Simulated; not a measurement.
# MgI2, r2SCAN: a self-consistent calculation at fixed positions

Program: an electronic-structure code (development build), plane waves with its own PAW datasets. The cell matches entry 2013551 of the Crystallography Open Database, at 1.003 times its volume per atom.

## Input

Lengths are in Å, energies in eV and positions fractional. Keys for the starting density, mixing and convergence are left out.

```yaml
crystal:
  lattice:
    - [4.157337, 0.0, 0.0]
    - [-2.078668, 3.60036, 0.0]
    - [0.0, 0.0, 6.868008]
  atoms:
    - { symbol: Mg, position: [0.0, 0.0, 0.0] }
    - { symbol: I, position: [0.3333, 0.6667, 0.75763] }
    - { symbol: I, position: [0.6667, 0.3333, 0.24237] }
kpoints:
  mp_grid: { grid: [5, 5, 3], shift: [0.0, 0.0, 0.0] }
magnetization:
  spin_polarized: false
scf:
  occupations: { method: fermi_dirac }
  lower_state_search: "off"
hamiltonian:
  pseudopotentials: { kind: paw }
  xc: r2scan
basis:
  ecutwfc: 500
```

## Result

- Free energy: -16986.1254 eV per cell, -5662.0418 eV per atom (its zero depends on the PAW datasets)
- Energy extrapolated to zero smearing: -16986.1254 eV per cell
- Valence electrons: 44
- k-points at the start of the run: 24
- Spin: not polarised

Electrons near each atom are the smooth valence density's integral over a sphere (radii in Å: Mg 1.40, I 1.40). The spheres may overlap, only waves up to 11 Å⁻¹ are summed, and the values aren't ionic charges.

| Atom | Electrons |
|---|---|
| Mg 1 | 8.77 |
| I 2 | 15.16 |
| I 3 | 15.16 |

Long-wave Fourier components of the smooth valence density, as its integral over the cell times exp(-iG·r), in electrons:

| h k l | d, Å | Re | Im |
|---|---|---|---|
| 0 0 1 | 6.868 | 10.4 | 0.00 |
| 0 1 0 | 3.600 | -4.12 | 0.00 |
| 1 0 0 | 3.600 | -4.12 | 0.00 |
| 1 -1 0 | 3.600 | -4.14 | 0.00 |
| 0 0 2 | 3.434 | -15.0 | 0.00 |
| 1 0 1 | 3.189 | 25.1 | 0.00 |
| 1 0 -1 | 3.189 | -11.8 | 0.00 |
| 0 1 1 | 3.189 | -11.8 | 0.00 |
| 0 1 -1 | 3.189 | 25.1 | 0.00 |
| 1 -1 1 | 3.189 | -11.8 | 0.00 |
| 1 -1 -1 | 3.189 | 25.1 | 0.00 |
| 0 1 2 | 2.485 | 13.3 | 0.00 |
| 0 1 -2 | 2.485 | 16.3 | 0.00 |
| 1 0 2 | 2.485 | 16.3 | 0.00 |

This state isn't known to be the ground state.
